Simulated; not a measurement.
# Nd2Fe2Si4Ta2Se4Pb2, PBE: a self-consistent calculation at fixed positions

Program: an electronic-structure code (development build), plane waves with its own PAW datasets. The cell is a stack of two films. It was generated, and needn't be a real material.

## Input

Lengths are in Å, energies in eV and positions fractional. Keys for the starting density, mixing and convergence are left out.

```yaml
crystal:
  lattice:
    - [9.85322, -0.001138, -0.072927]
    - [0.000428, -3.774623, -0.015303]
    - [-0.068782, 0.038382, 9.349908]
  atoms:
    - { symbol: Nd, position: [0.301548, 0.354488, 0.277429] }
    - { symbol: Nd, position: [0.811182, 0.851127, 0.124985] }
    - { symbol: Fe, position: [0.998801, 0.357043, 0.300476] }
    - { symbol: Fe, position: [0.114965, 0.865651, 0.096518] }
    - { symbol: Si, position: [0.605561, 0.348194, 0.247141] }
    - { symbol: Si, position: [0.505178, 0.858399, 0.153245] }
    - { symbol: Si, position: [0.023802, 0.350337, 0.015738] }
    - { symbol: Si, position: [0.088282, 0.8687, 0.383803] }
    - { symbol: Ta, position: [0.343045, 0.691893, 0.590595] }
    - { symbol: Ta, position: [0.351587, 0.17966, 0.873196] }
    - { symbol: Se, position: [0.158299, 0.197358, 0.500753] }
    - { symbol: Se, position: [0.157559, 0.679706, 0.776863] }
    - { symbol: Se, position: [0.537882, 0.189496, 0.506289] }
    - { symbol: Se, position: [0.53015, 0.695838, 0.776159] }
    - { symbol: Pb, position: [0.844004, 0.205195, 0.49616] }
    - { symbol: Pb, position: [0.846234, 0.700282, 0.782992] }
kpoints:
  mp_grid: { grid: [2, 5, 2], shift: [0.5, 0.0, 0.5] }
magnetization:
  spin_polarized: false
scf:
  occupations: { method: fermi_dirac }
  lower_state_search: "off"
hamiltonian:
  pseudopotentials: { kind: paw }
  xc: pbe
basis:
  ecutwfc: 420
```

## Result

- Free energy: -91712.8082 eV per cell, -5732.0505 eV per atom (its zero depends on the PAW datasets)
- Energy extrapolated to zero smearing: -91712.1543 eV per cell
- Valence electrons: 194
- k-points at the start of the run: 10
- Spin: not polarised

Electrons near each atom are the smooth valence density's integral over a sphere (radii in Å: Nd 1.40, Fe 1.40, Si 1.40, Ta 1.40, Se 1.40, Pb 1.40). The spheres may overlap, only waves up to 11 Å⁻¹ are summed, and the values aren't ionic charges.

| Atom | Electrons |
|---|---|
| Nd 1 | 11.73 |
| Nd 2 | 11.60 |
| Fe 3 | 16.16 |
| Fe 4 | 15.78 |
| Si 5 | 3.50 |
| Si 6 | 3.45 |
| Si 7 | 3.52 |
| Si 8 | 5.04 |
| Ta 9 | 11.18 |
| Ta 10 | 10.81 |
| Se 11 | 15.89 |
| Se 12 | 15.10 |
| Se 13 | 15.02 |
| Se 14 | 15.13 |
| Pb 15 | 12.08 |
| Pb 16 | 11.97 |

Long-wave Fourier components of the smooth valence density, as its integral over the cell times exp(-iG·r), in electrons:

| h k l | d, Å | Re | Im |
|---|---|---|---|
| 1 0 0 | 9.852 | 15.6 | -27.8 |
| 0 0 1 | 9.349 | -19.8 | 3.99 |
| 1 0 -1 | 6.832 | 4.84 | 28.5 |
| 1 0 1 | 6.732 | 11.3 | -22.2 |
| 2 0 0 | 4.926 | 6.42 | -3.84 |
| 0 0 2 | 4.675 | -10.3 | 1.37 |
| 2 0 -1 | 4.385 | -0.79 | 4.79 |
| 2 0 1 | 4.332 | -8.20 | -4.87 |
| 1 0 -2 | 4.248 | -5.58 | 2.84 |
| 1 0 2 | 4.199 | 2.43 | -0.29 |
| 0 1 0 | 3.775 | 0.21 | -0.71 |
| 1 1 0 | 3.525 | -3.91 | 3.78 |
| 1 -1 0 | 3.525 | 3.44 | 2.36 |
| 0 1 -1 | 3.510 | 37.7 | 46.8 |

This state isn't known to be the ground state.
